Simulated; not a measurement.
# V2O6Y2, PBE +U: a self-consistent calculation at fixed positions

Program: an electronic-structure code (development build), plane waves with its own PAW datasets. The cell is a known structure type with other elements put in, at an estimated volume. It was generated, and needn't be a real material.

## Input

Lengths are in Å, energies in eV and positions fractional. Keys for the starting density, mixing and convergence are left out.

```yaml
crystal:
  lattice:
    - [0.0, 4.06656686, 4.06656686]
    - [4.06656686, 0.0, 4.06656686]
    - [4.06656686, 4.06656686, 0.0]
  symmetry: { detect: false, time_reversal: true }
  atoms:
    - { symbol: V, position: [0.0, 0.0, 0.0], spin: 2.0 }
    - { symbol: V, position: [0.5, 0.5, 0.5], spin: -2.0 }
    - { symbol: O, position: [0.75, 0.25, 0.25] }
    - { symbol: O, position: [0.25, 0.75, 0.75] }
    - { symbol: O, position: [0.25, 0.75, 0.25] }
    - { symbol: O, position: [0.75, 0.25, 0.75] }
    - { symbol: O, position: [0.25, 0.25, 0.75] }
    - { symbol: O, position: [0.75, 0.75, 0.25] }
    - { symbol: "Y", position: [0.25, 0.25, 0.25] }
    - { symbol: "Y", position: [0.75, 0.75, 0.75] }
kpoints:
  mp_grid: { grid: [4, 4, 4], shift: [0.0, 0.0, 0.0] }
magnetization:
  spin_polarized: true
scf:
  occupations: { method: fermi_dirac }
hamiltonian:
  pseudopotentials: { kind: paw }
  xc: pbe
  hubbard:
    projectors: all-electron-ortho-atomic
    sites: [{ species: V, l: d, u_eff: 3.21 }]
basis:
  ecutwfc: 420
```

## Result

- Free energy: -16932.5903 eV per cell, -1693.2590 eV per atom (its zero depends on the PAW datasets)
- Energy extrapolated to zero smearing: -16932.5899 eV per cell
- Valence electrons: 84
- k-points at the start of the run: 36
- Spin: collinear
- Total spin moment of the cell: about 0.0 μB

Electrons near each atom are the smooth valence density's integral over a sphere (radii in Å: V 1.40, O 0.95, Y 1.40). The spheres may overlap, only waves up to 11 Å⁻¹ are summed, and the values aren't ionic charges. The spin moments are the program's own, from other spheres that don't overlap.

| Atom | Electrons | Spin moment, μB |
|---|---|---|
| V 1 | 12.63 | 1.53 |
| V 2 | 12.63 | -1.53 |
| O 3 | 5.65 | 0.00 |
| O 4 | 5.65 | 0.00 |
| O 5 | 5.65 | 0.00 |
| O 6 | 5.65 | 0.00 |
| O 7 | 5.65 | 0.00 |
| O 8 | 5.65 | 0.00 |
| Y 9 | 8.46 | 0.00 |
| Y 10 | 8.46 | 0.00 |

Long-wave Fourier components of the smooth valence density, as the integral over the cell of the density times exp(-iG·r), in electrons:

| h k l | d, Å | Re | Im |
|---|---|---|---|
| 0 0 1 | 4.696 | 0.02 | 0.00 |
| 1 1 1 | 4.696 | -0.02 | 0.00 |
| 0 1 1 | 4.067 | 16.5 | 0.00 |
| 1 0 1 | 4.067 | 16.5 | 0.00 |
| 1 1 0 | 4.067 | 16.5 | 0.00 |
| 0 1 -1 | 2.876 | 17.0 | 0.00 |
| 1 0 -1 | 2.876 | 17.0 | 0.00 |
| 1 1 2 | 2.876 | 17.1 | 0.00 |
| 1 2 1 | 2.876 | 17.0 | 0.00 |
| 1 -1 0 | 2.876 | 16.9 | 0.00 |
| 2 1 1 | 2.876 | 17.0 | 0.00 |
| 1 2 2 | 2.452 | -0.07 | 0.00 |
| 2 1 2 | 2.452 | -0.06 | 0.00 |
| 0 1 2 | 2.452 | 0.06 | 0.00 |

This state isn't known to be the ground state.
